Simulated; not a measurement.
# Cu2Al2Br8, PBE: a self-consistent calculation at fixed positions

Program: an electronic-structure code (development build), plane waves with its own PAW datasets. The cell is strained, with displaced atoms. It was generated, and needn't be a real material.

## Input

Lengths are in Å, energies in eV and positions fractional. Keys for the starting density, mixing and convergence are left out.

```yaml
crystal:
  lattice:
    - [5.855519, 0.010818, 0.038842]
    - [0.010818, 5.805165, 0.01154]
    - [0.07186, 0.021349, 10.713548]
  atoms:
    - { symbol: Cu, position: [0.445964, 0.530082, 0.51011] }
    - { symbol: Cu, position: [0.545939, 0.494984, 0.97699] }
    - { symbol: Al, position: [0.529929, 0.96388, 0.233999] }
    - { symbol: Al, position: [0.008536, 0.474972, 0.733547] }
    - { symbol: Br, position: [0.759558, 0.259366, 0.366713] }
    - { symbol: Br, position: [0.252555, 0.273368, 0.603975] }
    - { symbol: Br, position: [0.260009, 0.773446, 0.369342] }
    - { symbol: Br, position: [0.773035, 0.783781, 0.628479] }
    - { symbol: Br, position: [0.711491, 0.737825, 0.130663] }
    - { symbol: Br, position: [0.251606, 0.760791, 0.880191] }
    - { symbol: Br, position: [0.266436, 0.23408, 0.098614] }
    - { symbol: Br, position: [0.82848, 0.246981, 0.856072] }
kpoints:
  mp_grid: { grid: [3, 3, 2], shift: [0.0, 0.5, 0.5] }
magnetization:
  spin_polarized: false
scf:
  occupations: { method: fermi_dirac }
  lower_state_search: "off"
hamiltonian:
  pseudopotentials: { kind: paw }
  xc: pbe
basis:
  ecutwfc: 420
```

## Result

- Free energy: -36598.3734 eV per cell, -3049.8644 eV per atom (its zero depends on the PAW datasets)
- Energy extrapolated to zero smearing: -36598.3734 eV per cell
- Valence electrons: 100
- k-points at the start of the run: 9
- Spin: not polarised

Electrons near each atom are the smooth valence density's integral over a sphere (radii in Å: Cu 1.40, Al 1.40, Br 1.40). The spheres may overlap, only waves up to 11 Å⁻¹ are summed, and the values aren't ionic charges.

| Atom | Electrons |
|---|---|
| Cu 1 | 18.65 |
| Cu 2 | 18.35 |
| Al 3 | 2.40 |
| Al 4 | 2.30 |
| Br 5 | 6.00 |
| Br 6 | 6.34 |
| Br 7 | 6.14 |
| Br 8 | 6.04 |
| Br 9 | 6.32 |
| Br 10 | 6.05 |
| Br 11 | 6.06 |
| Br 12 | 6.22 |

Long-wave Fourier components of the smooth valence density, as the integral over the cell of the density times exp(-iG·r), in electrons:

| h k l | d, Å | Re | Im |
|---|---|---|---|
| 0 0 1 | 10.713 | -0.13 | 3.89 |
| 1 0 0 | 5.855 | -31.9 | -1.59 |
| 0 1 0 | 5.805 | -33.2 | 2.76 |
| 0 0 2 | 5.356 | 31.0 | 2.45 |
| 1 0 1 | 5.167 | -0.55 | 12.5 |
| 0 1 1 | 5.112 | 1.08 | -9.38 |
| 1 0 -1 | 5.109 | -0.86 | 6.10 |
| 0 1 -1 | 5.096 | -0.79 | 2.89 |
| 1 1 0 | 4.130 | 29.8 | -4.74 |
| 1 -1 0 | 4.115 | 27.9 | 6.02 |
| 1 0 2 | 3.979 | -31.5 | -5.06 |
| 0 1 2 | 3.944 | -30.2 | -1.28 |
| 0 1 -2 | 3.929 | -31.8 | 3.17 |
| 1 0 -2 | 3.926 | -29.1 | -5.55 |

This state isn't known to be the ground state.
